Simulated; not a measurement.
# S4AuMo2, a composed functional: a self-consistent calculation at fixed positions

Program: an electronic-structure code (development build), plane waves with its own PAW datasets. The cell is a known structure type with other elements put in, at an estimated volume. It was generated, and needn't be a real material.

## Input

Lengths are in Å, energies in eV and positions fractional. Keys for the starting density, mixing and convergence are left out.

```yaml
crystal:
  lattice:
    - [0.0, 3.31734912, 0.0]
    - [6.09855099, 0.0, 0.0]
    - [-2.74559846, 1.65867456, -5.97397646]
  atoms:
    - { symbol: S, position: [0.3675, 0.9726, 0.265] }
    - { symbol: S, position: [0.6325, 0.0274, 0.735] }
    - { symbol: Au, position: [0.0, 0.0, 0.0] }
    - { symbol: S, position: [0.8938, 0.4493, 0.2124] }
    - { symbol: S, position: [0.1062, 0.5507, 0.7876] }
    - { symbol: Mo, position: [0.2561, 0.6904, 0.4878] }
    - { symbol: Mo, position: [0.7439, 0.3096, 0.5122] }
kpoints:
  mp_grid: { grid: [4, 2, 2], shift: [0, 0, 0] }
magnetization:
  spin_polarized: false
scf:
  occupations: { method: fermi_dirac }
hamiltonian:
  pseudopotentials: { kind: paw }
  xc: { exchange: pbe, correlation: pbe, exx: { coeff: 0.183 } }
basis:
  ecutwfc: 420
```

## Result

The hybrid ran on the mesh above. Its free energy and density were then corrected to a 6×3×3 mesh, by adding the change that a PBE run showed between the two meshes.

- Free energy: -26675.9908 eV per cell, -3810.8558 eV per atom (its zero depends on the PAW datasets)
- Valence electrons: 71
- k-points at the start of the run: 12
- Spin: not polarised

Electrons near each atom are the smooth valence density's integral over a sphere (radii in Å: S 1.32, Au 1.40, Mo 1.40). The spheres may overlap, only waves up to 11 Å⁻¹ are summed, and the values aren't ionic charges.

| Atom | Electrons |
|---|---|
| S 1 | 5.48 |
| S 2 | 5.48 |
| Au 3 | 18.11 |
| S 4 | 5.51 |
| S 5 | 5.51 |
| Mo 6 | 12.61 |
| Mo 7 | 12.61 |

Long-wave Fourier components of the smooth valence density, as its integral over the cell times exp(-iG·r), in electrons:

| h k l | d, Å | Re | Im |
|---|---|---|---|
| 0 0 1 | 5.974 | -5.53 | 0.00 |
| 0 1 0 | 5.541 | 8.13 | 0.00 |
| 0 1 -1 | 5.318 | 21.0 | 0.00 |
| 0 1 1 | 3.414 | 17.7 | 0.00 |
| 0 1 -2 | 3.258 | 9.06 | 0.00 |
| 1 0 0 | 3.196 | 12.3 | 0.00 |
| 1 0 1 | 3.196 | 12.3 | 0.00 |
| 0 2 -1 | 3.045 | 19.5 | 0.00 |
| 0 0 2 | 2.987 | 17.0 | 0.00 |
| 1 1 0 | 2.913 | 20.0 | 0.00 |
| 1 -1 1 | 2.913 | 20.0 | 0.00 |
| 0 2 0 | 2.771 | 8.63 | 0.00 |
| 0 2 -2 | 2.659 | -7.99 | 0.00 |
| 1 1 1 | 2.644 | -8.70 | 0.00 |

This state isn't known to be the ground state.
